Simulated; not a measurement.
# Rh3In3Tm3, PBE: a self-consistent calculation at fixed positions

Program: an electronic-structure code (development build), plane waves with its own PAW datasets. The cell matches entry 1534754 of the Crystallography Open Database, at 1.048 times its volume per atom.

## Input

Lengths are in Å, energies in eV and positions fractional. Keys for the starting density, mixing and convergence are left out.

```yaml
crystal:
  lattice:
    - [3.795329, 6.573701, 0.0]
    - [-3.795329, 6.573701, 0.0]
    - [0.0, 0.0, 3.865275]
  atoms:
    - { symbol: Rh, position: [0.0, 0.0, 0.5] }
    - { symbol: In, position: [0.74116, 0.25884, 0.0] }
    - { symbol: In, position: [0.25884, 0.0, 0.0] }
    - { symbol: In, position: [0.0, 0.74116, 0.0] }
    - { symbol: Tm, position: [0.40473, 0.59527, 0.5] }
    - { symbol: Tm, position: [0.59527, 0.0, 0.5] }
    - { symbol: Tm, position: [0.0, 0.40473, 0.5] }
    - { symbol: Rh, position: [0.3333, 0.3334, 0.0] }
    - { symbol: Rh, position: [0.6667, 0.6666, 0.0] }
kpoints:
  mp_grid: { grid: [3, 3, 5], shift: [0.0, 0.0, 0.0] }
magnetization:
  spin_polarized: false
scf:
  occupations: { method: fermi_dirac }
  lower_state_search: "off"
hamiltonian:
  pseudopotentials: { kind: paw }
  xc: pbe
basis:
  ecutwfc: 420
```

## Result

- Free energy: -74742.1673 eV per cell, -8304.6853 eV per atom (its zero depends on the PAW datasets)
- Energy extrapolated to zero smearing: -74741.5761 eV per cell
- Valence electrons: 159
- k-points at the start of the run: 12
- Spin: not polarised

Electrons near each atom are the smooth valence density's integral over a sphere (radii in Å: Rh 1.40, In 1.40, Tm 1.40). The spheres may overlap, only waves up to 11 Å⁻¹ are summed, and the values aren't ionic charges.

| Atom | Electrons |
|---|---|
| Rh 1 | 16.37 |
| In 2 | 11.61 |
| In 3 | 11.62 |
| In 4 | 11.61 |
| Tm 5 | 20.88 |
| Tm 6 | 20.88 |
| Tm 7 | 20.88 |
| Rh 8 | 16.21 |
| Rh 9 | 16.21 |

Long-wave Fourier components of the smooth valence density, as its integral over the cell times exp(-iG·r), in electrons:

| h k l | d, Å | Re | Im |
|---|---|---|---|
| 0 1 0 | 6.574 | -3.51 | 0.00 |
| 1 0 0 | 6.574 | -3.49 | 0.00 |
| 1 1 0 | 6.574 | -3.49 | 0.00 |
| 0 0 1 | 3.865 | -13.4 | 0.00 |
| 1 -1 0 | 3.795 | 5.28 | 17.4 |
| 1 2 0 | 3.795 | 5.28 | 17.4 |
| 2 1 0 | 3.795 | 5.28 | -17.4 |
| 0 1 1 | 3.332 | -5.18 | 0.00 |
| 0 1 -1 | 3.332 | -5.18 | 0.00 |
| 1 0 1 | 3.332 | -5.17 | 0.00 |
| 1 0 -1 | 3.332 | -5.17 | 0.00 |
| 1 1 1 | 3.332 | -5.17 | 0.00 |
| 1 1 -1 | 3.332 | -5.17 | 0.00 |
| 0 2 0 | 3.287 | 20.6 | 0.00 |

This state isn't known to be the ground state.
